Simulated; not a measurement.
# Se4VMo2, PBE0: a self-consistent calculation at fixed positions

Program: an electronic-structure code (development build), plane waves with its own PAW datasets. The cell is a known structure type with other elements put in, then strained and with its atoms displaced. It was generated, and needn't be a real material.

## Input

Lengths are in Å, energies in eV and positions fractional. Keys for the starting density, mixing and convergence are left out.

```yaml
crystal:
  lattice:
    - [0.031181, 3.443674, 0.012122]
    - [6.344272, 0.057323, 0.061861]
    - [-2.90123, 1.6742, -6.145416]
  atoms:
    - { symbol: Se, position: [0.39878, 0.941821, 0.247275] }
    - { symbol: Se, position: [0.621612, 0.033761, 0.750152] }
    - { symbol: V, position: [0.0119, 0.988391, 0.989259] }
    - { symbol: Se, position: [0.904566, 0.458594, 0.225995] }
    - { symbol: Se, position: [0.11094, 0.547476, 0.783726] }
    - { symbol: Mo, position: [0.249341, 0.672193, 0.483573] }
    - { symbol: Mo, position: [0.713041, 0.305214, 0.521683] }
kpoints:
  mp_grid: { grid: [4, 2, 2], shift: [0, 0, 0] }
magnetization:
  spin_polarized: false
scf:
  occupations: { method: fermi_dirac }
hamiltonian:
  pseudopotentials: { kind: paw }
  xc: pbe0
basis:
  ecutwfc: 420
```

## Result

The hybrid ran on the mesh above. Its free energy and density were then corrected to a 5×3×3 mesh, by adding the change that a PBE run showed between the two meshes.

- Free energy: -34710.7407 eV per cell, -4958.6772 eV per atom (its zero depends on the PAW datasets)
- Valence electrons: 105
- k-points at the start of the run: 12
- Spin: not polarised

Electrons near each atom are the smooth valence density's integral over a sphere (radii in Å: Se 1.40, V 1.40, Mo 1.40). The spheres may overlap, only waves up to 11 Å⁻¹ are summed, and the values aren't ionic charges.

| Atom | Electrons |
|---|---|
| Se 1 | 15.11 |
| Se 2 | 15.20 |
| V 3 | 12.24 |
| Se 4 | 15.33 |
| Se 5 | 15.33 |
| Mo 6 | 12.73 |
| Mo 7 | 12.60 |

Long-wave Fourier components of the smooth valence density, as its integral over the cell times exp(-iG·r), in electrons:

| h k l | d, Å | Re | Im |
|---|---|---|---|
| 0 0 1 | 6.123 | -6.75 | 1.00 |
| 0 1 0 | 5.706 | 1.61 | 2.74 |
| 0 1 -1 | 5.558 | 13.0 | 0.15 |
| 0 1 1 | 3.483 | 14.6 | 2.90 |
| 0 1 -2 | 3.383 | 6.65 | -1.26 |
| 1 0 0 | 3.321 | 7.61 | -0.67 |
| 1 0 1 | 3.309 | 10.7 | -0.54 |
| 0 2 -1 | 3.170 | 0.23 | 0.92 |
| 0 0 2 | 3.061 | -19.1 | 1.58 |
| 1 1 0 | 3.049 | -2.19 | 3.56 |
| 1 -1 1 | 3.003 | 2.16 | 1.62 |
| 0 2 0 | 2.853 | 33.6 | 1.83 |
| 0 2 -2 | 2.779 | -41.1 | -4.81 |
| 1 1 1 | 2.740 | -40.0 | -0.22 |

This state isn't known to be the ground state.
